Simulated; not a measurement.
# Co, PBE: a self-consistent calculation at fixed positions

Program: an electronic-structure code (development build), plane waves with its own PAW datasets. The system is an isolated atom, molecule or cluster in a periodic box.

## Input

Lengths are in Å, energies in eV and positions fractional. Keys for the starting density, mixing and convergence are left out.

```yaml
crystal:
  lattice:
    - [8.114641, 0.0, 0.0]
    - [0.0, 8.153315, 0.0]
    - [0.0, 0.0, 9.63552]
  atoms:
    - { symbol: Co, position: [0.662049, 0.753667, 0.043198] }
kpoints:
  mp_grid: { grid: [1, 1, 1], shift: [0.0, 0.0, 0.0] }
magnetization:
  spin_polarized: false
scf:
  occupations: { method: fermi_dirac }
  lower_state_search: "off"
hamiltonian:
  pseudopotentials: { kind: paw }
  xc: pbe
basis:
  ecutwfc: 420
```

## Result

- Free energy: -5119.7486 eV per cell, -5119.7486 eV per atom (its zero depends on the PAW datasets)
- Energy extrapolated to zero smearing: -5119.4224 eV per cell
- Valence electrons: 17
- k-points at the start of the run: 1
- Spin: not polarised

Electrons near each atom are the smooth valence density's integral over a sphere (radii in Å: Co 1.39). The spheres may overlap, only waves up to 11 Å⁻¹ are summed, and the values aren't ionic charges.

| Atom | Electrons |
|---|---|
| Co 1 | 15.75 |

Long-wave Fourier components of the smooth valence density, as its integral over the cell times exp(-iG·r), in electrons:

| h k l | d, Å | Re | Im |
|---|---|---|---|
| 0 0 1 | 9.636 | 15.8 | -4.39 |
| 0 1 0 | 8.153 | 0.37 | 16.1 |
| 1 0 0 | 8.115 | -8.46 | 13.7 |
| 0 1 1 | 6.224 | 4.52 | 14.9 |
| 0 1 -1 | 6.224 | -3.83 | 15.1 |
| 1 0 1 | 6.207 | -4.32 | 15.0 |
| 1 0 -1 | 6.207 | -11.4 | 10.6 |
| 1 1 0 | 5.752 | -13.3 | -7.77 |
| 1 -1 0 | 5.752 | 12.9 | 8.37 |
| 1 1 1 | 4.939 | -14.4 | -3.81 |
| 1 1 -1 | 4.939 | -10.4 | -10.7 |
| 1 -1 1 | 4.939 | 14.2 | 4.47 |
| 1 -1 -1 | 4.939 | 9.87 | 11.2 |
| 0 0 2 | 4.818 | 12.7 | -7.66 |

This state isn't known to be the ground state.
